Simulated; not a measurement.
# Mn4NiIn4, r2SCAN: a self-consistent calculation at fixed positions

Program: an electronic-structure code (development build), plane waves with its own PAW datasets. The system is an isolated atom, molecule or cluster in a periodic box.

## Input

Lengths are in Å, energies in eV and positions fractional. Keys for the starting density, mixing and convergence are left out.

```yaml
crystal:
  lattice:
    - [10.859074, 0.0, 0.0]
    - [0.0, 10.859074, 0.0]
    - [0.0, 0.0, 10.859074]
  atoms:
    - { symbol: Mn, position: [0.36374268, 0.36374268, 0.36374268] }
    - { symbol: Ni, position: [0.5, 0.5, 0.5] }
    - { symbol: Mn, position: [0.63625732, 0.63625732, 0.36374268] }
    - { symbol: Mn, position: [0.63625732, 0.36374268, 0.63625732] }
    - { symbol: In, position: [0.63625732, 0.36374268, 0.36374268] }
    - { symbol: Mn, position: [0.36374268, 0.63625732, 0.63625732] }
    - { symbol: In, position: [0.36374268, 0.63625732, 0.36374268] }
    - { symbol: In, position: [0.36374268, 0.36374268, 0.63625732] }
    - { symbol: In, position: [0.63625732, 0.63625732, 0.63625732] }
kpoints:
  mp_grid: { grid: [1, 1, 1], shift: [0.0, 0.0, 0.0] }
magnetization:
  spin_polarized: false
scf:
  occupations: { method: fermi_dirac }
  lower_state_search: "off"
hamiltonian:
  pseudopotentials: { kind: paw }
  xc: r2scan
basis:
  ecutwfc: 500
```

## Result

- Free energy: -43882.0285 eV per cell, -4875.7809 eV per atom (its zero depends on the PAW datasets)
- Energy extrapolated to zero smearing: -43881.7449 eV per cell
- Valence electrons: 130
- k-points at the start of the run: 1
- Spin: not polarised

Electrons near each atom are the smooth valence density's integral over a sphere (radii in Å: Mn 1.40, Ni 1.38, In 1.40). The spheres may overlap, only waves up to 11 Å⁻¹ are summed, and the values aren't ionic charges.

| Atom | Electrons |
|---|---|
| Mn 1 | 13.94 |
| Ni 2 | 17.83 |
| Mn 3 | 13.94 |
| Mn 4 | 13.94 |
| In 5 | 11.39 |
| Mn 6 | 13.94 |
| In 7 | 11.39 |
| In 8 | 11.39 |
| In 9 | 11.39 |

Long-wave Fourier components of the smooth valence density, as its integral over the cell times exp(-iG·r), in electrons:

| h k l | d, Å | Re | Im |
|---|---|---|---|
| 0 0 1 | 10.859 | -88.0 | 0.00 |
| 0 1 0 | 10.859 | -88.0 | 0.00 |
| 1 0 0 | 10.859 | -88.0 | 0.00 |
| 0 1 1 | 7.678 | 61.6 | 0.00 |
| 0 1 -1 | 7.678 | 61.6 | 0.00 |
| 1 0 1 | 7.678 | 61.6 | 0.00 |
| 1 0 -1 | 7.678 | 61.6 | 0.00 |
| 1 1 0 | 7.678 | 61.6 | 0.00 |
| 1 -1 0 | 7.678 | 61.6 | 0.00 |
| 1 1 1 | 6.269 | -44.8 | 3.38 |
| 1 1 -1 | 6.269 | -44.8 | -3.38 |
| 1 -1 1 | 6.269 | -44.8 | -3.38 |
| 1 -1 -1 | 6.269 | -44.8 | 3.38 |
| 0 0 2 | 5.429 | 3.47 | 0.00 |

This state isn't known to be the ground state.
